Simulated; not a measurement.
# Al4B4O12, a composed functional: a self-consistent calculation at fixed positions

Program: an electronic-structure code (development build), plane waves with its own PAW datasets. The cell is strained, with displaced atoms. It was generated, and needn't be a real material.

## Input

Lengths are in Å, energies in eV and positions fractional. Keys for the starting density, mixing and convergence are left out.

```yaml
crystal:
  lattice:
    - [4.565477, 2.678312, -4.780721]
    - [-2.271965, 3.939717, -0.033238]
    - [2.273794, 1.274902, 4.735864]
  atoms:
    - { symbol: Al, position: [0.007938, 0.999995, 0.996471] }
    - { symbol: Al, position: [0.490377, 0.508978, 0.516936] }
    - { symbol: Al, position: [0.011826, 0.489929, 0.513724] }
    - { symbol: Al, position: [0.490085, 0.009993, 0.9958] }
    - { symbol: B, position: [0.250648, 0.517227, 0.010458] }
    - { symbol: B, position: [0.758522, 0.021772, 0.494582] }
    - { symbol: B, position: [0.239093, 0.004809, 0.477631] }
    - { symbol: B, position: [0.733283, 0.506938, 0.009958] }
    - { symbol: O, position: [0.100604, 0.672699, 0.854233] }
    - { symbol: O, position: [0.599304, 0.168553, 0.352549] }
    - { symbol: O, position: [0.253172, 0.222622, 0.977332] }
    - { symbol: O, position: [0.747629, 0.655367, 0.488656] }
    - { symbol: O, position: [0.417569, 0.646855, 0.174603] }
    - { symbol: O, position: [0.899745, 0.147783, 0.676357] }
    - { symbol: O, position: [0.395436, 0.844401, 0.649342] }
    - { symbol: O, position: [0.89984, 0.349729, 0.145923] }
    - { symbol: O, position: [0.276322, 0.289171, 0.520838] }
    - { symbol: O, position: [0.77872, 0.830151, 0.005231] }
    - { symbol: O, position: [0.082552, 0.850583, 0.32425] }
    - { symbol: O, position: [0.59627, 0.347498, 0.856806] }
kpoints:
  mp_grid: { grid: [3, 4, 4], shift: [0.5, 0.0, 0.0] }
magnetization:
  spin_polarized: false
scf:
  occupations: { method: fermi_dirac }
  lower_state_search: "off"
hamiltonian:
  pseudopotentials: { kind: paw }
  xc: { exchange: { rpw86: 0.8, pbe: 0.2 }, correlation: pbe }
basis:
  ecutwfc: 420
```

## Result

- Free energy: -9702.0011 eV per cell, -485.1001 eV per atom (its zero depends on the PAW datasets)
- Energy extrapolated to zero smearing: -9702.0011 eV per cell
- Valence electrons: 96
- k-points at the start of the run: 26
- Spin: not polarised

Electrons near each atom are the smooth valence density's integral over a sphere (radii in Å: Al 1.40, B 1.15, O 0.95). The spheres may overlap, only waves up to 11 Å⁻¹ are summed, and the values aren't ionic charges.

| Atom | Electrons |
|---|---|
| Al 1 | 3.82 |
| Al 2 | 3.52 |
| Al 3 | 2.61 |
| Al 4 | 2.80 |
| B 5 | 5.14 |
| B 6 | 4.50 |
| B 7 | 5.03 |
| B 8 | 4.76 |
| O 9 | 5.97 |
| O 10 | 5.92 |
| O 11 | 5.99 |
| O 12 | 5.76 |
| O 13 | 5.90 |
| O 14 | 5.98 |
| O 15 | 5.92 |
| O 16 | 5.89 |
| O 17 | 6.01 |
| O 18 | 5.86 |
| O 19 | 5.92 |
| O 20 | 6.00 |

Long-wave Fourier components of the smooth valence density, as its integral over the cell times exp(-iG·r), in electrons:

| h k l | d, Å | Re | Im |
|---|---|---|---|
| 1 0 0 | 6.942 | -0.10 | 0.46 |
| 0 0 1 | 5.261 | 1.23 | 0.12 |
| 1 0 -1 | 4.750 | 0.96 | 0.11 |
| 0 1 0 | 4.548 | -0.79 | -1.31 |
| 1 1 0 | 3.818 | 3.42 | 1.77 |
| 1 0 1 | 3.795 | 4.87 | 0.59 |
| 1 -1 0 | 3.790 | 1.77 | -2.88 |
| 2 0 0 | 3.471 | -7.86 | 3.34 |
| 0 1 -1 | 3.458 | -9.65 | -0.98 |
| 0 1 1 | 3.424 | -5.52 | 1.33 |
| 1 1 -1 | 3.309 | 0.80 | 3.79 |
| 2 0 -1 | 3.261 | 1.54 | 1.44 |
| 1 -1 -1 | 3.261 | 1.17 | 1.82 |
| 1 -1 1 | 2.918 | -0.23 | 1.66 |

This state isn't known to be the ground state.
